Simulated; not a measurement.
# NaBiCs2Cl6, PBE: a self-consistent calculation at fixed positions

Program: an electronic-structure code (development build), plane waves with its own PAW datasets. The cell is strained, with displaced atoms. It was generated, and needn't be a real material.

## Input

Lengths are in Å, energies in eV and positions fractional. Keys for the starting density, mixing and convergence are left out.

```yaml
crystal:
  lattice:
    - [-0.127768, 5.185418, 5.192779]
    - [5.490655, -0.303474, 5.368485]
    - [5.421078, 5.291547, -0.233897]
  atoms:
    - { symbol: Na, position: [0.988277, 0.003533, 0.038244] }
    - { symbol: Bi, position: [0.514053, 0.505118, 0.487569] }
    - { symbol: Cs, position: [0.227246, 0.260687, 0.251711] }
    - { symbol: Cs, position: [0.749524, 0.736252, 0.775059] }
    - { symbol: Cl, position: [0.77042, 0.240207, 0.242763] }
    - { symbol: Cl, position: [0.207823, 0.770534, 0.27848] }
    - { symbol: Cl, position: [0.233424, 0.732295, 0.765448] }
    - { symbol: Cl, position: [0.757454, 0.268446, 0.730822] }
    - { symbol: Cl, position: [0.253384, 0.252213, 0.744758] }
    - { symbol: Cl, position: [0.761089, 0.735566, 0.240935] }
kpoints:
  mp_grid: { grid: [3, 3, 3], shift: [0.5, 0.0, 0.5] }
magnetization:
  spin_polarized: false
scf:
  occupations: { method: fermi_dirac }
  lower_state_search: "off"
hamiltonian:
  pseudopotentials: { kind: paw }
  xc: pbe
basis:
  ecutwfc: 420
```

## Result

- Free energy: -31717.2571 eV per cell, -3171.7257 eV per atom (its zero depends on the PAW datasets)
- Energy extrapolated to zero smearing: -31717.2571 eV per cell
- Valence electrons: 84
- k-points at the start of the run: 14
- Spin: not polarised

Electrons near each atom are the smooth valence density's integral over a sphere (radii in Å: Na 1.40, Bi 1.40, Cs 1.40, Cl 1.28). The spheres may overlap, only waves up to 11 Å⁻¹ are summed, and the values aren't ionic charges.

| Atom | Electrons |
|---|---|
| Na 1 | 8.40 |
| Bi 2 | 12.56 |
| Cs 3 | 6.68 |
| Cs 4 | 6.68 |
| Cl 5 | 6.23 |
| Cl 6 | 6.22 |
| Cl 7 | 6.18 |
| Cl 8 | 6.21 |
| Cl 9 | 6.20 |
| Cl 10 | 6.24 |

Long-wave Fourier components of the smooth valence density, as the integral over the cell of the density times exp(-iG·r), in electrons:

| h k l | d, Å | Re | Im |
|---|---|---|---|
| 0 1 0 | 6.487 | -6.28 | 0.13 |
| 0 0 1 | 6.379 | -4.35 | -2.90 |
| 1 0 0 | 6.206 | 0.31 | 1.80 |
| 1 1 1 | 6.016 | -6.49 | -1.15 |
| 0 1 1 | 5.517 | 18.3 | -2.09 |
| 1 1 0 | 5.386 | 18.5 | -1.22 |
| 1 0 1 | 5.376 | 18.9 | -2.68 |
| 0 1 -1 | 3.958 | 16.4 | 3.40 |
| 1 -1 0 | 3.923 | 16.8 | -1.32 |
| 1 0 -1 | 3.878 | 15.5 | 4.04 |
| 1 2 1 | 3.829 | 16.2 | -5.69 |
| 1 1 2 | 3.781 | 15.5 | -2.22 |
| 2 1 1 | 3.668 | 15.6 | -1.68 |
| 0 2 1 | 3.358 | -1.32 | -2.57 |

This state isn't known to be the ground state.
